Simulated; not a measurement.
# NClSr2, PBE: a self-consistent calculation at fixed positions

Program: an electronic-structure code (development build), plane waves with its own PAW datasets. The cell is strained, with displaced atoms. It was generated, and needn't be a real material.

## Input

Lengths are in Å, energies in eV and positions fractional. Keys for the starting density, mixing and convergence are left out.

```yaml
crystal:
  lattice:
    - [1.943221, 3.376291, -0.003315]
    - [-1.938661, 3.373658, 0.003086]
    - [-0.012986, -2.25022, 6.934679]
  atoms:
    - { symbol: "N", position: [0.707725, 0.441064, 0.492681] }
    - { symbol: Cl, position: [0.994067, 0.97733, 0.993594] }
    - { symbol: Sr, position: [0.212549, 0.146728, 0.693918] }
    - { symbol: Sr, position: [0.869993, 0.681, 0.322526] }
kpoints:
  mp_grid: { grid: [5, 5, 3], shift: [0.0, 0.5, 0.5] }
magnetization:
  spin_polarized: false
scf:
  occupations: { method: gaussian, width: 0.0217 }
  lower_state_search: "off"
hamiltonian:
  pseudopotentials: { kind: paw }
  xc: pbe
basis:
  ecutwfc: 420
```

## Result

- Free energy: -8556.2269 eV per cell, -2139.0567 eV per atom (its zero depends on the PAW datasets)
- Energy extrapolated to zero smearing: -8556.2269 eV per cell
- Valence electrons: 32
- k-points at the start of the run: 38
- Spin: not polarised

Electrons near each atom are the smooth valence density's integral over a sphere (radii in Å: N 1.02, Cl 1.28, Sr 1.40). The spheres may overlap, only waves up to 11 Å⁻¹ are summed, and the values aren't ionic charges.

| Atom | Electrons |
|---|---|
| N 1 | 4.86 |
| Cl 2 | 6.26 |
| Sr 3 | 8.35 |
| Sr 4 | 8.32 |

Long-wave Fourier components of the smooth valence density, as its integral over the cell times exp(-iG·r), in electrons:

| h k l | d, Å | Re | Im |
|---|---|---|---|
| 0 0 1 | 6.935 | -5.28 | 0.36 |
| 0 0 2 | 3.467 | 0.73 | 1.53 |
| 1 1 -1 | 3.332 | -0.22 | 3.26 |
| 1 0 0 | 3.322 | 7.81 | 2.72 |
| 0 1 0 | 3.321 | 1.35 | -0.26 |
| 1 1 0 | 3.210 | -1.93 | -4.70 |
| 1 0 -1 | 3.206 | -5.12 | -1.61 |
| 0 1 -1 | 3.197 | -0.55 | -3.83 |
| 1 1 -2 | 2.831 | 12.9 | 0.52 |
| 0 1 1 | 2.828 | 13.1 | 5.60 |
| 1 0 1 | 2.823 | 9.45 | -4.79 |
| 1 0 -2 | 2.621 | 4.61 | 2.53 |
| 1 1 1 | 2.621 | 7.31 | 4.46 |
| 0 1 -2 | 2.612 | 3.82 | 2.23 |

This state isn't known to be the ground state.
